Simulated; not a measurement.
# SnLuCu, r2SCAN: a self-consistent calculation at fixed positions

Program: an electronic-structure code (development build), plane waves with its own PAW datasets. The cell is a known structure type with other elements put in, at an estimated volume. It was generated, and needn't be a real material.

## Input

Lengths are in Å, energies in eV and positions fractional. Keys for the starting density, mixing and convergence are left out.

```yaml
crystal:
  lattice:
    - [0.0, 3.199136, 3.199136]
    - [3.199136, 0.0, 3.199136]
    - [3.199136, 3.199136, 0.0]
  atoms:
    - { symbol: Sn, position: [0.0, 0.0, 0.0] }
    - { symbol: Lu, position: [0.5, 0.5, 0.5] }
    - { symbol: Cu, position: [0.25, 0.25, 0.25] }
kpoints:
  mp_grid: { grid: [5, 5, 5], shift: [0.0, 0.0, 0.0] }
magnetization:
  spin_polarized: false
scf:
  occupations: { method: gaussian, width: 0.0319 }
  lower_state_search: "off"
hamiltonian:
  pseudopotentials: { kind: paw }
  xc: r2scan
basis:
  ecutwfc: 500
```

## Result

- Free energy: -27415.4163 eV per cell, -9138.4721 eV per atom (its zero depends on the PAW datasets)
- Energy extrapolated to zero smearing: -27415.4159 eV per cell
- Valence electrons: 58
- k-points at the start of the run: 10
- Spin: not polarised

Electrons near each atom are the smooth valence density's integral over a sphere (radii in Å: Sn 1.40, Lu 1.40, Cu 1.40). The spheres may overlap, only waves up to 11 Å⁻¹ are summed, and the values aren't ionic charges.

| Atom | Electrons |
|---|---|
| Sn 1 | 12.40 |
| Lu 2 | 22.85 |
| Cu 3 | 18.72 |

Long-wave Fourier components of the smooth valence density, as the integral over the cell of the density times exp(-iG·r), in electrons:

| h k l | d, Å | Re | Im |
|---|---|---|---|
| 0 1 0 | 3.694 | -9.45 | -15.9 |
| 1 0 0 | 3.694 | -9.45 | -15.9 |
| 1 1 1 | 3.694 | -9.45 | 15.9 |
| 0 0 1 | 3.694 | -9.45 | -15.9 |
| 0 1 1 | 3.199 | 11.4 | 0.00 |
| 1 0 1 | 3.199 | 11.4 | 0.00 |
| 1 1 0 | 3.199 | 11.4 | 0.00 |
| 1 2 1 | 2.262 | 32.5 | 0.00 |
| 2 1 1 | 2.262 | 32.5 | 0.00 |
| 0 1 -1 | 2.262 | 32.5 | 0.00 |
| 1 0 -1 | 2.262 | 32.5 | 0.00 |
| 1 1 2 | 2.262 | 32.5 | 0.00 |
| 1 -1 0 | 2.262 | 32.5 | 0.00 |
| 0 2 1 | 1.929 | -7.21 | 10.9 |

This state isn't known to be the ground state.
